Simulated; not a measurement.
# BiAgCs2Br5, PBE: a self-consistent calculation at fixed positions

Program: an electronic-structure code (development build), plane waves with its own PAW datasets. The cell is a crystal's, with a point defect. It was generated, and needn't be a real material.

## Input

Lengths are in Å, energies in eV and positions fractional. Keys for the starting density, mixing and convergence are left out.

```yaml
crystal:
  lattice:
    - [-0.272158, 5.930739, 5.517719]
    - [5.458455, -0.080788, 5.326349]
    - [5.438057, 5.71897, -0.060389]
  atoms:
    - { symbol: Bi, position: [0.021677, 0.004104, 0.987831] }
    - { symbol: Ag, position: [0.497676, 0.499711, 0.508946] }
    - { symbol: Cs, position: [0.259752, 0.24946, 0.240557] }
    - { symbol: Cs, position: [0.771291, 0.764601, 0.734478] }
    - { symbol: Br, position: [0.235608, 0.741491, 0.27536] }
    - { symbol: Br, position: [0.256206, 0.730959, 0.756283] }
    - { symbol: Br, position: [0.752428, 0.22959, 0.751537] }
    - { symbol: Br, position: [0.265011, 0.257692, 0.742779] }
    - { symbol: Br, position: [0.74619, 0.752404, 0.24987] }
kpoints:
  mp_grid: { grid: [3, 3, 3], shift: [0.0, 0.0, 0.0] }
magnetization:
  spin_polarized: true
scf:
  occupations: { method: fermi_dirac }
hamiltonian:
  pseudopotentials: { kind: paw }
  xc: pbe
total_charge: 1
basis:
  ecutwfc: 420
```

## Result

- Free energy: -45258.2973 eV per cell, -5028.6997 eV per atom (its zero depends on the PAW datasets)
- Energy extrapolated to zero smearing: -45258.2971 eV per cell
- Valence electrons: 86
- k-points at the start of the run: 14
- Spin: collinear, with every site's spin moment under 0.01 μB

Electrons near each atom are the smooth valence density's integral over a sphere (radii in Å: Bi 1.40, Ag 1.40, Cs 1.40, Br 1.40). The spheres may overlap, only waves up to 11 Å⁻¹ are summed, and the values aren't ionic charges.

| Atom | Electrons |
|---|---|
| Bi 1 | 12.54 |
| Ag 2 | 17.88 |
| Cs 3 | 6.66 |
| Cs 4 | 6.66 |
| Br 5 | 6.02 |
| Br 6 | 6.03 |
| Br 7 | 6.02 |
| Br 8 | 6.10 |
| Br 9 | 6.04 |

Long-wave Fourier components of the smooth valence density, as its integral over the cell times exp(-iG·r), in electrons:

| h k l | d, Å | Re | Im |
|---|---|---|---|
| 1 0 0 | 6.756 | -4.50 | -7.92 |
| 0 1 0 | 6.447 | -4.42 | 5.61 |
| 0 0 1 | 6.438 | -5.80 | 7.83 |
| 1 1 1 | 6.334 | -7.07 | 5.62 |
| 1 0 1 | 5.858 | 21.3 | -1.22 |
| 0 1 1 | 5.575 | 32.5 | -1.15 |
| 1 1 0 | 5.447 | 21.2 | 2.67 |
| 1 -1 0 | 4.144 | 30.4 | -0.34 |
| 2 1 1 | 4.032 | 20.8 | -4.09 |
| 1 0 -1 | 3.986 | 29.2 | -1.19 |
| 0 1 -1 | 3.947 | 20.9 | -1.62 |
| 1 1 2 | 3.941 | 29.5 | -1.17 |
| 1 2 1 | 3.812 | 28.6 | -1.48 |
| 2 0 1 | 3.581 | -6.94 | -5.05 |

This state isn't known to be the ground state.
